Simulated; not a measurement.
# LiRhF6, LDA +U with spin-orbit coupling: a self-consistent calculation at fixed positions

Program: an electronic-structure code (development build), plane waves with its own PAW datasets. The cell is strained, with displaced atoms. It was generated, and needn't be a real material.

## Input

Lengths are in Å, energies in eV and positions fractional. Keys for the starting density, mixing and convergence are left out.

```yaml
crystal:
  lattice:
    - [2.546977, 4.159803, -0.141934]
    - [-2.435715, 4.095566, -0.062277]
    - [-0.108801, -2.857934, 4.569959]
  atoms:
    - { symbol: Li, position: [0.504414, 0.50034, 0.5049] }
    - { symbol: Rh, position: [0.99442, 0.008028, 0.997173], spin: 1, spin_axis: [0.45239, -0.43912, -0.77622] }
    - { symbol: F, position: [0.241445, 0.887875, 0.764869] }
    - { symbol: F, position: [0.626134, 0.232502, 0.752067] }
    - { symbol: F, position: [0.888907, 0.639041, 0.763458] }
    - { symbol: F, position: [0.781263, 0.113528, 0.246994] }
    - { symbol: F, position: [0.351398, 0.766361, 0.229473] }
    - { symbol: F, position: [0.118504, 0.366038, 0.230369] }
kpoints:
  mp_grid: { grid: [5, 5, 4], shift: [0.0, 0.5, 0.0] }
magnetization:
  noncollinear: true
  spin_orbit: true
scf:
  occupations: { method: fermi_dirac }
hamiltonian:
  pseudopotentials: { kind: paw_fr }
  xc: lda
  hubbard:
    projectors: all-electron-ortho-atomic
    sites: [{ species: Rh, l: d, u_eff: 2.74 }]
basis:
  ecutwfc: 420
```

## Result

- Free energy: -11239.8138 eV per cell, -1404.9767 eV per atom (its zero depends on the PAW datasets)
- Energy extrapolated to zero smearing: -11239.7978 eV per cell
- Valence electrons: 62
- k-points at the start of the run: 100
- Spin: spinor wavefunctions
- Total spin moment of the cell: about (0.6, 0.7, -1.7) μB

Electrons near each atom are the smooth valence density's integral over a sphere (radii in Å: Li 1.40, Rh 1.40, F 0.96). The spheres may overlap, only waves up to 11 Å⁻¹ are summed, and the values aren't ionic charges. The spin moments are the program's own, under a smooth weight round each atom that overlaps its neighbours', so an atom can show some of a neighbour's spin and they needn't add up to the total.

| Atom | Electrons | Spin moment (x, y, z), μB |
|---|---|---|
| Li 1 | 3.62 | 0.01, 0.01, -0.03 |
| Rh 2 | 18.18 | 0.30, 0.39, -0.92 |
| F 3 | 6.67 | 0.05, 0.06, -0.15 |
| F 4 | 6.71 | 0.07, 0.08, -0.19 |
| F 5 | 6.75 | 0.07, 0.10, -0.22 |
| F 6 | 6.68 | 0.05, 0.06, -0.16 |
| F 7 | 6.72 | 0.07, 0.08, -0.19 |
| F 8 | 6.75 | 0.07, 0.11, -0.23 |

Eigenvalues of the Hubbard occupation matrices (spin and orbital together):

- Rh 2 4d: 0.44 0.45 0.46 0.47 0.47 0.49 0.97 0.99 0.99 0.99

Long-wave Fourier components of the smooth valence density, as the integral over the cell of the density times exp(-iG·r), in electrons:

| h k l | d, Å | Re | Im |
|---|---|---|---|
| 0 0 1 | 4.496 | 13.8 | 0.36 |
| 1 0 0 | 4.046 | 13.1 | -0.40 |
| 0 1 0 | 4.026 | 12.9 | -0.52 |
| 1 1 -1 | 3.997 | 12.4 | 0.01 |
| 1 0 -1 | 3.721 | 19.3 | 0.35 |
| 0 1 -1 | 3.572 | 18.1 | -0.12 |
| 1 1 0 | 3.446 | 18.3 | 0.15 |
| 1 1 -2 | 2.674 | 7.03 | -0.94 |
| 0 1 1 | 2.636 | 6.64 | 0.47 |
| 1 0 1 | 2.592 | 6.90 | -1.70 |
| 1 -1 0 | 2.490 | -2.75 | 0.51 |
| 2 1 -1 | 2.433 | -4.04 | 1.34 |
| 1 2 -1 | 2.381 | -2.10 | -0.26 |
| 1 0 -2 | 2.342 | 5.74 | -0.05 |

This state isn't known to be the ground state.
